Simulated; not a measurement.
# P2Ni2Se6, PBE: a self-consistent calculation at fixed positions

Program: an electronic-structure code (development build), plane waves with its own PAW datasets. The cell is a known structure type with other elements put in, then strained and with its atoms displaced. It was generated, and needn't be a real material.

## Input

Lengths are in Å, energies in eV and positions fractional. Keys for the starting density, mixing and convergence are left out.

```yaml
crystal:
  lattice:
    - [6.002872, 0.120554, -0.079211]
    - [-2.897033, 5.165825, 0.08274]
    - [-3.050082, 1.734228, 6.422343]
  atoms:
    - { symbol: P, position: [0.555783, 0.434022, 0.675368] }
    - { symbol: Ni, position: [0.825915, 0.175406, 0.498625] }
    - { symbol: Ni, position: [0.152901, 0.827121, 0.495893] }
    - { symbol: Se, position: [0.567684, 0.083732, 0.744217] }
    - { symbol: Se, position: [0.927735, 0.758498, 0.743862] }
    - { symbol: Se, position: [0.236315, 0.439751, 0.735413] }
    - { symbol: P, position: [0.465208, 0.546482, 0.351782] }
    - { symbol: Se, position: [0.428486, 0.937928, 0.23737] }
    - { symbol: Se, position: [0.079581, 0.252039, 0.24521] }
    - { symbol: Se, position: [0.73597, 0.589647, 0.2368] }
kpoints:
  mp_grid: { grid: [4, 4, 3], shift: [0.0, 0.0, 0.0] }
magnetization:
  spin_polarized: false
scf:
  occupations: { method: fermi_dirac }
  lower_state_search: "off"
hamiltonian:
  pseudopotentials: { kind: paw }
  xc: pbe
basis:
  ecutwfc: 420
```

## Result

- Free energy: -46004.7418 eV per cell, -4600.4742 eV per atom (its zero depends on the PAW datasets)
- Energy extrapolated to zero smearing: -46004.6374 eV per cell
- Valence electrons: 142
- k-points at the start of the run: 26
- Spin: not polarised

Electrons near each atom are the smooth valence density's integral over a sphere (radii in Å: P 1.39, Ni 1.38, Se 1.40). The spheres may overlap, only waves up to 11 Å⁻¹ are summed, and the values aren't ionic charges.

| Atom | Electrons |
|---|---|
| P 1 | 5.85 |
| Ni 2 | 17.48 |
| Ni 3 | 17.57 |
| Se 4 | 15.40 |
| Se 5 | 15.13 |
| Se 6 | 15.18 |
| P 7 | 5.68 |
| Se 8 | 15.06 |
| Se 9 | 15.08 |
| Se 10 | 15.31 |

Long-wave Fourier components of the smooth valence density, as its integral over the cell times exp(-iG·r), in electrons:

| h k l | d, Å | Re | Im |
|---|---|---|---|
| 0 0 1 | 6.366 | -37.2 | -0.23 |
| 1 0 0 | 5.082 | 9.62 | 0.66 |
| 0 1 0 | 5.015 | 9.23 | 0.05 |
| 1 -1 -1 | 4.978 | 9.74 | 4.04 |
| 1 0 -1 | 4.660 | -15.2 | -1.91 |
| 0 1 1 | 4.616 | -11.4 | -0.47 |
| 1 -1 0 | 4.450 | -13.4 | -1.67 |
| 1 -1 -2 | 3.545 | -13.3 | -0.80 |
| 1 0 1 | 3.520 | -12.1 | 1.76 |
| 0 1 -1 | 3.494 | -9.44 | 2.02 |
| 0 0 2 | 3.183 | -40.5 | -6.78 |
| 1 0 -2 | 3.120 | 15.5 | 0.09 |
| 0 1 2 | 3.109 | 12.5 | 1.01 |
| 1 1 0 | 3.065 | -2.48 | 2.98 |

This state isn't known to be the ground state.
